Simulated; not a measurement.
# O8SePTi2, r2SCAN: a self-consistent calculation at fixed positions

Program: an electronic-structure code (development build), plane waves with its own PAW datasets. The cell is a crystal's, with a point defect. It was generated, and needn't be a real material.

## Input

Lengths are in Å, energies in eV and positions fractional. Keys for the starting density, mixing and convergence are left out.

```yaml
crystal:
  lattice:
    - [2.650262, 3.957803, -0.027128]
    - [2.663966, -3.966982, -0.001232]
    - [0.033974, 0.020778, -6.335791]
  atoms:
    - { symbol: O, position: [0.702897, 0.798758, 0.782002] }
    - { symbol: O, position: [0.279393, 0.189899, 0.267843] }
    - { symbol: O, position: [0.777163, 0.725947, 0.262058] }
    - { symbol: O, position: [0.209121, 0.240719, 0.723911] }
    - { symbol: Se, position: [0.378415, 0.654636, 0.735645] }
    - { symbol: P, position: [0.65513, 0.373529, 0.218983] }
    - { symbol: Ti, position: [0.976085, 0.009203, 0.01044] }
    - { symbol: Ti, position: [0.962868, 0.970619, 0.501047] }
    - { symbol: O, position: [0.269059, 0.8083, 0.951635] }
    - { symbol: O, position: [0.736912, 0.220633, 0.456326] }
    - { symbol: O, position: [0.727208, 0.22816, 0.026444] }
    - { symbol: O, position: [0.231134, 0.746166, 0.540659] }
kpoints:
  mp_grid: { grid: [4, 4, 3], shift: [0.0, 0.5, 0.0] }
magnetization:
  spin_polarized: false
scf:
  occupations: { method: fermi_dirac, width: 0.0228 }
  lower_state_search: "off"
hamiltonian:
  pseudopotentials: { kind: paw }
  xc: r2scan
basis:
  ecutwfc: 500
```

## Result

- Free energy: -15793.0201 eV per cell, -1316.0850 eV per atom (its zero depends on the PAW datasets)
- Energy extrapolated to zero smearing: -15793.0134 eV per cell
- Valence electrons: 93
- k-points at the start of the run: 24
- Spin: not polarised

Electrons near each atom are the smooth valence density's integral over a sphere (radii in Å: O 0.95, Se 1.40, P 1.39, Ti 1.40). The spheres may overlap, only waves up to 11 Å⁻¹ are summed, and the values aren't ionic charges.

| Atom | Electrons |
|---|---|
| O 1 | 6.25 |
| O 2 | 5.82 |
| O 3 | 5.96 |
| O 4 | 5.76 |
| Se 5 | 18.79 |
| P 6 | 8.03 |
| Ti 7 | 11.62 |
| Ti 8 | 11.75 |
| O 9 | 5.82 |
| O 10 | 5.75 |
| O 11 | 6.00 |
| O 12 | 5.99 |

Long-wave Fourier components of the smooth valence density, as its integral over the cell times exp(-iG·r), in electrons:

| h k l | d, Å | Re | Im |
|---|---|---|---|
| 0 0 1 | 6.335 | -1.44 | 10.4 |
| 0 1 0 | 4.421 | 15.4 | 9.40 |
| 1 0 0 | 4.406 | 5.64 | -3.35 |
| 1 -1 0 | 3.962 | 12.5 | 10.2 |
| 1 0 1 | 3.639 | 13.6 | -5.19 |
| 0 1 1 | 3.634 | -13.1 | -6.50 |
| 0 1 -1 | 3.616 | 17.4 | 3.21 |
| 1 0 -1 | 3.596 | -15.9 | 9.94 |
| 1 -1 1 | 3.369 | -20.4 | -2.95 |
| 1 -1 -1 | 3.349 | 18.8 | 1.89 |
| 0 0 2 | 3.168 | 1.13 | -0.26 |
| 1 1 0 | 2.657 | 22.5 | 0.02 |
| 1 0 2 | 2.587 | 15.5 | 7.84 |
| 0 1 2 | 2.581 | 17.7 | -4.86 |

This state isn't known to be the ground state.
